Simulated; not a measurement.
# N4S4Sr2C4, PBE: a self-consistent calculation at fixed positions

Program: an electronic-structure code (development build), plane waves with its own PAW datasets. The cell is strained, with displaced atoms. It was generated, and needn't be a real material.

## Input

Lengths are in Å, energies in eV and positions fractional. Keys for the starting density, mixing and convergence are left out.

```yaml
crystal:
  lattice:
    - [4.858476, 3.261861, 6.2e-05]
    - [4.867963, -3.275965, -0.008413]
    - [0.189056, -0.010739, -8.047518]
  atoms:
    - { symbol: "N", position: [0.742271, 0.15643, 0.447051] }
    - { symbol: "N", position: [0.843957, 0.280533, 0.039575] }
    - { symbol: "N", position: [0.290818, 0.824483, 0.541251] }
    - { symbol: "N", position: [0.13737, 0.750459, 0.956032] }
    - { symbol: S, position: [0.224779, 0.369118, 0.33112] }
    - { symbol: S, position: [0.621675, 0.763541, 0.161005] }
    - { symbol: S, position: [0.749485, 0.663232, 0.677357] }
    - { symbol: S, position: [0.357319, 0.2344, 0.821399] }
    - { symbol: Sr, position: [0.106676, 0.881862, 0.260798] }
    - { symbol: Sr, position: [0.881239, 0.132184, 0.743869] }
    - { symbol: C, position: [0.528697, 0.255998, 0.404083] }
    - { symbol: C, position: [0.76184, 0.473291, 0.095935] }
    - { symbol: C, position: [0.489945, 0.751969, 0.597276] }
    - { symbol: C, position: [0.229846, 0.5028, 0.88578] }
kpoints:
  mp_grid: { grid: [4, 4, 3], shift: [0.5, 0.0, 0.5] }
magnetization:
  spin_polarized: false
scf:
  occupations: { method: fermi_dirac, width: 0.1382 }
  lower_state_search: "off"
hamiltonian:
  pseudopotentials: { kind: paw }
  xc: pbe
basis:
  ecutwfc: 420
```

## Result

- Free energy: -13239.5067 eV per cell, -945.6791 eV per atom (its zero depends on the PAW datasets)
- Energy extrapolated to zero smearing: -13239.5067 eV per cell
- Valence electrons: 80
- k-points at the start of the run: 24
- Spin: not polarised

Electrons near each atom are the smooth valence density's integral over a sphere (radii in Å: N 1.02, S 1.32, Sr 1.40, C 1.06). The spheres may overlap, only waves up to 11 Å⁻¹ are summed, and the values aren't ionic charges.

| Atom | Electrons |
|---|---|
| N 1 | 5.25 |
| N 2 | 5.41 |
| N 3 | 5.35 |
| N 4 | 4.75 |
| S 5 | 5.47 |
| S 6 | 5.61 |
| S 7 | 5.86 |
| S 8 | 5.80 |
| Sr 9 | 8.07 |
| Sr 10 | 8.04 |
| C 11 | 4.51 |
| C 12 | 4.88 |
| C 13 | 4.99 |
| C 14 | 4.11 |

Long-wave Fourier components of the smooth valence density, as the integral over the cell of the density times exp(-iG·r), in electrons:

| h k l | d, Å | Re | Im |
|---|---|---|---|
| 0 0 1 | 8.047 | -0.83 | 0.54 |
| 0 1 0 | 5.433 | 2.83 | 0.20 |
| 1 0 0 | 5.418 | 4.00 | 0.89 |
| 1 1 0 | 4.862 | 13.7 | -1.11 |
| 0 1 1 | 4.536 | -4.50 | -0.55 |
| 1 0 1 | 4.519 | 5.50 | 0.02 |
| 1 0 -1 | 4.471 | 10.3 | 1.29 |
| 0 1 -1 | 4.470 | -9.99 | -0.33 |
| 1 1 1 | 4.207 | -1.03 | -2.06 |
| 1 1 -1 | 4.117 | -1.89 | 0.72 |
| 0 0 2 | 4.024 | -3.16 | 0.91 |
| 1 -1 0 | 3.269 | -4.78 | 1.46 |
| 0 1 2 | 3.258 | 7.87 | 0.93 |
| 1 0 2 | 3.248 | 7.68 | 2.65 |

This state isn't known to be the ground state.
